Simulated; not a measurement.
# Pd2Th4, a composed functional: a self-consistent calculation at fixed positions

Program: an electronic-structure code (development build), plane waves with its own PAW datasets. The cell matches entry 2310191 of the Crystallography Open Database, at 1.012 times its volume per atom.

## Input

Lengths are in Å, energies in eV and positions fractional. Keys for the starting density, mixing and convergence are left out.

```yaml
crystal:
  lattice:
    - [-3.67943518, 3.67943518, 2.97667812]
    - [3.67943518, -3.67943518, 2.97667812]
    - [3.67943518, 3.67943518, -2.97667812]
  atoms:
    - { symbol: Pd, position: [0.25, 0.25, 0.0], spin: 1.0 }
    - { symbol: Pd, position: [0.75, 0.75, 0.0], spin: 1.0 }
    - { symbol: Th, position: [0.66, 0.16, 0.82] }
    - { symbol: Th, position: [0.16, 0.34, 0.5] }
    - { symbol: Th, position: [0.34, 0.84, 0.18] }
    - { symbol: Th, position: [0.84, 0.66, 0.5] }
kpoints:
  mp_grid: { grid: [2, 2, 2], shift: [0, 0, 0] }
magnetization:
  spin_polarized: true
scf:
  occupations: { method: fermi_dirac }
hamiltonian:
  pseudopotentials: { kind: paw }
  xc:
    exchange: pbe
    correlation: pbe
    exx: { coeff: 0.369, omega: 0.175 }
basis:
  ecutwfc: 420
```

## Result

The hybrid ran on the mesh above. Its density was then corrected to a 4×4×4 mesh, by adding the change that a PBE run showed between the two meshes.

- Free energy: -66904.8780 eV per cell, -11150.8130 eV per atom (its zero depends on the PAW datasets)
- Energy extrapolated to zero smearing: -66904.8235 eV per cell
- Valence electrons: 84
- k-points at the start of the run: 4
- Spin: collinear
- Total spin moment of the cell: about -0.3 μB

Electrons near each atom are the smooth valence density's integral over a sphere (radii in Å: Pd 1.40, Th 1.40). The spheres may overlap, only waves up to 11 Å⁻¹ are summed, and the values aren't ionic charges. The spin moments are the program's own, from other spheres that don't overlap.

| Atom | Electrons | Spin moment, μB |
|---|---|---|
| Pd 1 | 17.46 | -0.09 |
| Pd 2 | 17.46 | -0.09 |
| Th 3 | 8.49 | -0.01 |
| Th 4 | 8.49 | -0.01 |
| Th 5 | 8.49 | -0.01 |
| Th 6 | 8.49 | -0.01 |

Long-wave Fourier components of the smooth valence density, as its integral over the cell times exp(-iG·r), in electrons:

| h k l | d, Å | Re | Im |
|---|---|---|---|
| 0 0 1 | 5.204 | 21.8 | 0.00 |
| 1 -1 0 | 5.204 | 21.8 | 0.00 |
| 1 -1 1 | 3.679 | 17.9 | 0.00 |
| 1 -1 -1 | 3.679 | 17.9 | 0.00 |
| 1 1 -1 | 2.977 | -8.87 | 0.00 |
| 0 1 1 | 2.880 | 10.3 | 0.00 |
| 0 1 -2 | 2.880 | -10.3 | 0.00 |
| 1 0 1 | 2.880 | -10.3 | 0.00 |
| 1 0 -2 | 2.880 | 10.3 | 0.00 |
| 1 -2 0 | 2.880 | -10.3 | 0.00 |
| 1 -2 1 | 2.880 | 10.3 | 0.00 |
| 2 -1 0 | 2.880 | 10.3 | 0.00 |
| 2 -1 -1 | 2.880 | -10.3 | 0.00 |
| 0 0 2 | 2.602 | 22.5 | 0.00 |

This state isn't known to be the ground state.
